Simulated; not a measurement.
# CoI2, r2SCAN: a self-consistent calculation at fixed positions

Program: an electronic-structure code (development build), plane waves with its own PAW datasets. The cell is a known structure type with other elements put in, then strained and with its atoms displaced. It was generated, and needn't be a real material.

## Input

Lengths are in Å, energies in eV and positions fractional. Keys for the starting density, mixing and convergence are left out.

```yaml
crystal:
  lattice:
    - [4.160184, -0.048969, -0.032962]
    - [-2.1225, 3.686782, 0.035571]
    - [-0.054777, 0.036633, 6.869209]
  atoms:
    - { symbol: Co, position: [0.997292, 0.006634, 0.020113] }
    - { symbol: I, position: [0.273181, 0.638124, 0.255488] }
    - { symbol: I, position: [0.643413, 0.314929, 0.717618] }
kpoints:
  mp_grid: { grid: [5, 5, 3], shift: [0.5, 0.0, 0.5] }
magnetization:
  spin_polarized: false
scf:
  occupations: { method: fermi_dirac }
  lower_state_search: "off"
hamiltonian:
  pseudopotentials: { kind: paw }
  xc: r2scan
basis:
  ecutwfc: 500
```

## Result

- Free energy: -20186.0431 eV per cell, -6728.6810 eV per atom (its zero depends on the PAW datasets)
- Energy extrapolated to zero smearing: -20185.9508 eV per cell
- Valence electrons: 51
- k-points at the start of the run: 38
- Spin: not polarised

Electrons near each atom are the smooth valence density's integral over a sphere (radii in Å: Co 1.39, I 1.40). The spheres may overlap, only waves up to 11 Å⁻¹ are summed, and the values aren't ionic charges.

| Atom | Electrons |
|---|---|
| Co 1 | 15.82 |
| I 2 | 15.00 |
| I 3 | 14.99 |

Long-wave Fourier components of the smooth valence density, as the integral over the cell of the density times exp(-iG·r), in electrons:

| h k l | d, Å | Re | Im |
|---|---|---|---|
| 0 0 1 | 6.868 | 12.1 | -2.23 |
| 0 1 0 | 3.661 | 1.39 | -2.39 |
| 1 -1 0 | 3.653 | 0.30 | -0.73 |
| 1 0 0 | 3.581 | 4.66 | -2.15 |
| 0 0 2 | 3.434 | -8.67 | -7.06 |
| 1 -1 -1 | 3.251 | -3.36 | 1.92 |
| 0 1 1 | 3.245 | 31.7 | 2.26 |
| 0 1 -1 | 3.217 | -3.80 | 0.04 |
| 1 -1 1 | 3.200 | 31.2 | 2.80 |
| 1 0 -1 | 3.186 | 32.7 | 5.43 |
| 1 0 1 | 3.164 | -4.40 | -7.66 |
| 1 -1 -2 | 2.526 | 23.6 | 2.83 |
| 0 1 2 | 2.518 | 15.9 | -1.72 |
| 0 1 -2 | 2.492 | 23.0 | 2.13 |

This state isn't known to be the ground state. Spin polarisation was switched off, and a magnetic state may lie much lower.
